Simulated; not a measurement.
# TiRb2Cl6, a composed functional: a self-consistent calculation at fixed positions

Program: an electronic-structure code (development build), plane waves with its own PAW datasets. The cell is a slab in vacuum. It was generated, and needn't be a real material.

## Input

Lengths are in Å, energies in eV and positions fractional. Keys for the starting density, mixing and convergence are left out.

```yaml
crystal:
  lattice:
    - [7.109429, 0.0, 0.0]
    - [-3.667209, -6.102318, 0.0]
    - [0.0, 0.0, 14.70088]
  atoms:
    - { symbol: Ti, position: [0.822963, 0.161054, 0.189723] }
    - { symbol: Rb, position: [0.463748, 0.457242, 0.293251] }
    - { symbol: Rb, position: [0.14871, 0.822128, 0.091388] }
    - { symbol: Cl, position: [0.675813, 0.312915, 0.104565] }
    - { symbol: Cl, position: [0.964997, 0.438565, 0.281779] }
    - { symbol: Cl, position: [0.964741, 0.975941, 0.2899] }
    - { symbol: Cl, position: [0.670011, 0.829904, 0.100352] }
    - { symbol: Cl, position: [0.491387, 0.974399, 0.283261] }
    - { symbol: Cl, position: [0.154743, 0.317838, 0.102791] }
kpoints:
  mp_grid: { grid: [3, 3, 1], shift: [0.0, 0.0, 0.0] }
magnetization:
  spin_polarized: false
scf:
  occupations: { method: fermi_dirac }
  lower_state_search: "off"
hamiltonian:
  pseudopotentials: { kind: paw }
  xc: { exchange: { b88: 0.42, slater: 0.58 }, correlation: lyp }
basis:
  ecutwfc: 420
```

## Result

- Free energy: -15167.5137 eV per cell, -1685.2793 eV per atom (its zero depends on the PAW datasets)
- Energy extrapolated to zero smearing: -15167.5136 eV per cell
- Valence electrons: 72
- k-points at the start of the run: 5
- Spin: not polarised

Electrons near each atom are the smooth valence density's integral over a sphere (radii in Å: Ti 1.40, Rb 1.40, Cl 1.28). The spheres may overlap, only waves up to 11 Å⁻¹ are summed, and the values aren't ionic charges.

| Atom | Electrons |
|---|---|
| Ti 1 | 11.14 |
| Rb 2 | 7.41 |
| Rb 3 | 7.41 |
| Cl 4 | 6.22 |
| Cl 5 | 6.24 |
| Cl 6 | 6.16 |
| Cl 7 | 6.17 |
| Cl 8 | 6.16 |
| Cl 9 | 6.18 |

Long-wave Fourier components of the smooth valence density, as its integral over the cell times exp(-iG·r), in electrons:

| h k l | d, Å | Re | Im |
|---|---|---|---|
| 0 0 1 | 14.701 | 21.1 | -56.1 |
| 0 0 2 | 7.350 | -23.0 | -20.5 |
| 1 -1 0 | 6.192 | -4.95 | 9.95 |
| 0 1 0 | 6.102 | 6.27 | -10.2 |
| 1 0 0 | 6.094 | 5.33 | 9.84 |
| 1 -1 1 | 5.707 | 5.95 | 6.50 |
| 1 -1 -1 | 5.707 | -13.0 | -2.01 |
| 0 1 1 | 5.636 | -6.87 | -6.90 |
| 0 1 -1 | 5.636 | 13.1 | 3.24 |
| 1 0 1 | 5.629 | 12.9 | -0.98 |
| 1 0 -1 | 5.629 | -5.52 | 6.99 |
| 0 0 3 | 4.900 | -0.67 | -0.32 |
| 1 -1 2 | 4.736 | 7.29 | -2.22 |
| 1 -1 -2 | 4.736 | -1.75 | -13.3 |

This state isn't known to be the ground state.
